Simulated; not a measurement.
# Zn2Al4O8, a composed functional: a self-consistent calculation at fixed positions

Program: an electronic-structure code (development build), plane waves with its own PAW datasets. The cell is a known structure type with other elements put in, at an estimated volume, with no exact symmetry. It was generated, and needn't be a real material.

## Input

Lengths are in Å, energies in eV and positions fractional. Keys for the starting density, mixing and convergence are left out.

```yaml
crystal:
  lattice:
    - [-0.00957415, 4.03966252, 4.08014158]
    - [4.10395797, -0.02596822, 4.09653467]
    - [4.09799523, 4.05009484, -0.02000647]
  atoms:
    - { symbol: Zn, position: [0.135215, 0.118625, 0.128311] }
    - { symbol: Zn, position: [0.866917, 0.878555, 0.877774] }
    - { symbol: Al, position: [0.487757, 0.507003, 0.504217] }
    - { symbol: Al, position: [0.998946, 0.498579, 0.498404] }
    - { symbol: Al, position: [0.494974, 0.506494, 0.001533] }
    - { symbol: Al, position: [0.495275, 0.001007, 0.499602] }
    - { symbol: O, position: [0.265422, 0.264651, 0.264907] }
    - { symbol: O, position: [0.290246, 0.740842, 0.732226] }
    - { symbol: O, position: [0.259938, 0.265638, 0.704614] }
    - { symbol: O, position: [0.732346, 0.289459, 0.742438] }
    - { symbol: O, position: [0.712471, 0.268078, 0.256732] }
    - { symbol: O, position: [0.741442, 0.734889, 0.729881] }
    - { symbol: O, position: [0.259421, 0.698644, 0.265342] }
    - { symbol: O, position: [0.739621, 0.745247, 0.282463] }
kpoints:
  mp_grid: { grid: [4, 4, 4], shift: [0.0, 0.5, 0.5] }
magnetization:
  spin_polarized: false
scf:
  occupations: { method: gaussian, width: 0.2338 }
  lower_state_search: "off"
hamiltonian:
  pseudopotentials: { kind: paw }
  xc:
    exchange: { pbe: { weight: 1.0, kappa: 0.91, mu: 0.1096 } }
    correlation: { pbe: { weight: 1.0, beta: 0.0716 } }
basis:
  ecutwfc: 420
```

## Result

- Free energy: -13097.5926 eV per cell, -935.5423 eV per atom (its zero depends on the PAW datasets)
- Energy extrapolated to zero smearing: -13097.5926 eV per cell
- Valence electrons: 84
- k-points at the start of the run: 32
- Spin: not polarised

Electrons near each atom are the smooth valence density's integral over a sphere (radii in Å: Zn 1.40, Al 1.40, O 0.95). The spheres may overlap, only waves up to 11 Å⁻¹ are summed, and the values aren't ionic charges.

| Atom | Electrons |
|---|---|
| Zn 1 | 11.76 |
| Zn 2 | 11.92 |
| Al 3 | 3.52 |
| Al 4 | 3.76 |
| Al 5 | 3.69 |
| Al 6 | 3.65 |
| O 7 | 5.83 |
| O 8 | 5.82 |
| O 9 | 5.81 |
| O 10 | 5.79 |
| O 11 | 5.78 |
| O 12 | 5.80 |
| O 13 | 5.84 |
| O 14 | 5.80 |

Long-wave Fourier components of the smooth valence density, as the integral over the cell of the density times exp(-iG·r), in electrons:

| h k l | d, Å | Re | Im |
|---|---|---|---|
| 0 1 0 | 4.738 | 6.12 | 0.12 |
| 0 0 1 | 4.729 | 5.92 | -0.41 |
| 1 0 0 | 4.713 | 5.50 | -0.20 |
| 1 1 1 | 4.698 | -5.24 | 0.32 |
| 0 1 1 | 4.106 | 0.50 | -0.06 |
| 1 1 0 | 4.098 | -0.63 | 0.81 |
| 1 0 1 | 4.058 | -1.14 | 0.83 |
| 1 0 -1 | 2.902 | 17.3 | 1.06 |
| 1 2 1 | 2.899 | -17.9 | 1.25 |
| 0 1 -1 | 2.896 | 17.5 | -0.10 |
| 1 -1 0 | 2.892 | 17.5 | -0.15 |
| 1 1 2 | 2.881 | -17.7 | 0.63 |
| 2 1 1 | 2.871 | -17.3 | -0.55 |
| 0 2 1 | 2.477 | -8.85 | -0.20 |

This state isn't known to be the ground state.
